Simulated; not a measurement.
# Ba2I2F2Fe2Te4, r2SCAN: a self-consistent calculation at fixed positions

Program: an electronic-structure code (development build), plane waves with its own PAW datasets. The cell is a stack of two films. It was generated, and needn't be a real material.

## Input

Lengths are in Å, energies in eV and positions fractional. Keys for the starting density, mixing and convergence are left out.

```yaml
crystal:
  lattice:
    - [8.414206, 0.078162, 0.089859]
    - [0.04105, 4.381247, 0.020335]
    - [0.103019, 0.044389, 9.529296]
  atoms:
    - { symbol: Ba, position: [0.421776, 0.879053, 0.409778] }
    - { symbol: Ba, position: [0.075192, 0.350265, 0.134904] }
    - { symbol: I, position: [0.881554, 0.861127, 0.414223] }
    - { symbol: I, position: [0.606714, 0.348945, 0.107603] }
    - { symbol: F, position: [0.258289, 0.351646, 0.345289] }
    - { symbol: F, position: [0.280148, 0.845929, 0.176486] }
    - { symbol: Fe, position: [0.770173, 6.2e-05, 0.768886] }
    - { symbol: Fe, position: [0.308129, 0.493852, 0.728696] }
    - { symbol: Te, position: [0.082185, 0.009102, 0.667903] }
    - { symbol: Te, position: [0.792722, 0.542409, 0.914436] }
    - { symbol: Te, position: [0.465496, 0.036877, 0.822076] }
    - { symbol: Te, position: [0.723438, 0.417195, 0.596378] }
kpoints:
  mp_grid: { grid: [2, 4, 2], shift: [0.5, 0.0, 0.5] }
magnetization:
  spin_polarized: false
scf:
  occupations: { method: fermi_dirac, width: 0.0157 }
  lower_state_search: "off"
hamiltonian:
  pseudopotentials: { kind: paw }
  xc: r2scan
basis:
  ecutwfc: 500
```

## Result

- Free energy: -65558.9798 eV per cell, -5463.2483 eV per atom (its zero depends on the PAW datasets)
- Energy extrapolated to zero smearing: -65558.9780 eV per cell
- Valence electrons: 164
- k-points at the start of the run: 8
- Spin: not polarised

Electrons near each atom are the smooth valence density's integral over a sphere (radii in Å: Ba 1.40, I 1.40, F 0.96, Fe 1.40, Te 1.40). The spheres may overlap, only waves up to 11 Å⁻¹ are summed, and the values aren't ionic charges.

| Atom | Electrons |
|---|---|
| Ba 1 | 7.32 |
| Ba 2 | 7.30 |
| I 3 | 15.14 |
| I 4 | 15.18 |
| F 5 | 6.72 |
| F 6 | 6.70 |
| Fe 7 | 15.76 |
| Fe 8 | 15.18 |
| Te 9 | 14.02 |
| Te 10 | 14.28 |
| Te 11 | 14.10 |
| Te 12 | 14.11 |

Long-wave Fourier components of the smooth valence density, as its integral over the cell times exp(-iG·r), in electrons:

| h k l | d, Å | Re | Im |
|---|---|---|---|
| 0 0 1 | 9.527 | -4.24 | 32.1 |
| 1 0 0 | 8.412 | -5.97 | 18.2 |
| 1 0 1 | 6.374 | -26.8 | 3.20 |
| 1 0 -1 | 6.240 | -3.12 | 8.79 |
| 0 0 2 | 4.764 | -25.9 | -2.89 |
| 0 1 0 | 4.380 | 3.19 | -7.87 |
| 2 0 0 | 4.206 | -29.4 | 12.6 |
| 1 0 2 | 4.184 | -1.58 | 22.3 |
| 1 0 -2 | 4.108 | 13.6 | 25.9 |
| 0 1 1 | 3.994 | -9.63 | -0.55 |
| 0 1 -1 | 3.966 | -15.7 | -19.4 |
| 1 1 0 | 3.915 | 10.1 | 8.60 |
| 2 0 1 | 3.878 | -4.05 | -25.0 |
| 1 -1 0 | 3.856 | 8.08 | -13.5 |

This state isn't known to be the ground state.
